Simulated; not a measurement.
# SnLa3, LDA with spin-orbit coupling: a self-consistent calculation at fixed positions

Program: an electronic-structure code (development build), plane waves with its own PAW datasets. The cell is a known structure type with other elements put in, at an estimated volume. It was generated, and needn't be a real material.

## Input

Lengths are in Å, energies in eV and positions fractional. Keys for the starting density, mixing and convergence are left out.

```yaml
crystal:
  lattice:
    - [5.308054, 0.0, 0.0]
    - [0.0, 5.308054, 0.0]
    - [0.0, 0.0, 5.308054]
  atoms:
    - { symbol: Sn, position: [0.0, 0.0, 0.0] }
    - { symbol: La, position: [0.0, 0.5, 0.5] }
    - { symbol: La, position: [0.5, 0.0, 0.5] }
    - { symbol: La, position: [0.5, 0.5, 0.0] }
kpoints:
  mp_grid: { grid: [4, 4, 4], shift: [0.0, 0.0, 0.0] }
magnetization:
  noncollinear: true
  spin_orbit: true
scf:
  occupations: { method: fermi_dirac, width: 0.1167 }
hamiltonian:
  pseudopotentials: { kind: paw_fr }
  xc: lda
basis:
  ecutwfc: 420
```

## Result

- Free energy: -24126.6975 eV per cell, -6031.6744 eV per atom (its zero depends on the PAW datasets)
- Energy extrapolated to zero smearing: -24126.5513 eV per cell
- Valence electrons: 47
- k-points at the start of the run: 10
- Spin: spinor wavefunctions, with every site's spin moment under 0.01 μB

Electrons near each atom are the smooth valence density's integral over a sphere (radii in Å: Sn 1.40, La 1.40). The spheres may overlap, only waves up to 11 Å⁻¹ are summed, and the values aren't ionic charges.

| Atom | Electrons |
|---|---|
| Sn 1 | 12.19 |
| La 2 | 8.20 |
| La 3 | 8.20 |
| La 4 | 8.20 |

Long-wave Fourier components of the smooth valence density, as its integral over the cell times exp(-iG·r), in electrons:

| h k l | d, Å | Re | Im |
|---|---|---|---|
| 0 0 1 | 5.308 | 3.91 | 0.00 |
| 0 1 0 | 5.308 | 3.91 | 0.00 |
| 1 0 0 | 5.308 | 3.91 | 0.00 |
| 0 1 1 | 3.753 | 4.31 | 0.00 |
| 0 1 -1 | 3.753 | 4.31 | 0.00 |
| 1 0 1 | 3.753 | 4.31 | 0.00 |
| 1 0 -1 | 3.753 | 4.31 | 0.00 |
| 1 1 0 | 3.753 | 4.31 | 0.00 |
| 1 -1 0 | 3.753 | 4.31 | 0.00 |
| 1 1 1 | 3.065 | 20.5 | 0.00 |
| 1 1 -1 | 3.065 | 20.5 | 0.00 |
| 1 -1 1 | 3.065 | 20.5 | 0.00 |
| 1 -1 -1 | 3.065 | 20.5 | 0.00 |
| 0 0 2 | 2.654 | 16.7 | 0.00 |

This state isn't known to be the ground state.
